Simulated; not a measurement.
# As4Be2, a composed functional: a self-consistent calculation at fixed positions

Program: an electronic-structure code (development build), plane waves with its own PAW datasets. The cell is a known structure type with other elements put in, at an estimated volume. It was generated, and needn't be a real material.

## Input

Lengths are in Å, energies in eV and positions fractional. Keys for the starting density, mixing and convergence are left out.

```yaml
crystal:
  lattice:
    - [3.562908, 0.0, 0.0]
    - [0.0, 3.562908, 0.0]
    - [0.0, 0.0, 7.297317]
  atoms:
    - { symbol: As, position: [0.0, 0.5, 0.33] }
    - { symbol: As, position: [0.5, 0.0, 0.67] }
    - { symbol: As, position: [0.0, 0.0, 0.0] }
    - { symbol: As, position: [0.5, 0.5, 0.0] }
    - { symbol: Be, position: [0.0, 0.5, 0.735] }
    - { symbol: Be, position: [0.5, 0.0, 0.265] }
kpoints:
  mp_grid: { grid: [5, 5, 3], shift: [0.5, 0.5, 0.0] }
magnetization:
  spin_polarized: false
scf:
  occupations: { method: fermi_dirac }
  lower_state_search: "off"
hamiltonian:
  pseudopotentials: { kind: paw }
  xc: { exchange: { pbe: 0.53, b88: 0.47 }, correlation: lyp }
basis:
  ecutwfc: 420
```

## Result

- Free energy: -19624.3782 eV per cell, -3270.7297 eV per atom (its zero depends on the PAW datasets)
- Energy extrapolated to zero smearing: -19624.3170 eV per cell
- Valence electrons: 64
- k-points at the start of the run: 12
- Spin: not polarised

Electrons near each atom are the smooth valence density's integral over a sphere (radii in Å: As 1.40, Be 1.31). The spheres may overlap, only waves up to 11 Å⁻¹ are summed, and the values aren't ionic charges.

| Atom | Electrons |
|---|---|
| As 1 | 13.96 |
| As 2 | 13.96 |
| As 3 | 14.35 |
| As 4 | 14.35 |
| Be 5 | 1.70 |
| Be 6 | 1.70 |

Long-wave Fourier components of the smooth valence density, as its integral over the cell times exp(-iG·r), in electrons:

| h k l | d, Å | Re | Im |
|---|---|---|---|
| 0 0 1 | 7.297 | 14.0 | 0.00 |
| 0 0 2 | 3.649 | 8.81 | 0.00 |
| 0 1 1 | 3.202 | 0.00 | 17.2 |
| 0 1 -1 | 3.202 | 0.00 | -17.2 |
| 1 0 1 | 3.202 | 0.00 | -17.2 |
| 1 0 -1 | 3.202 | 0.00 | 17.2 |
| 0 1 2 | 2.549 | 0.00 | -15.0 |
| 0 1 -2 | 2.549 | 0.00 | 15.0 |
| 1 0 2 | 2.549 | 0.00 | 15.0 |
| 1 0 -2 | 2.549 | 0.00 | -15.0 |
| 1 1 0 | 2.519 | -0.40 | 0.00 |
| 1 -1 0 | 2.519 | -0.40 | 0.00 |
| 0 0 3 | 2.432 | 34.5 | 0.00 |
| 1 1 1 | 2.381 | 25.0 | 0.00 |

This state isn't known to be the ground state.
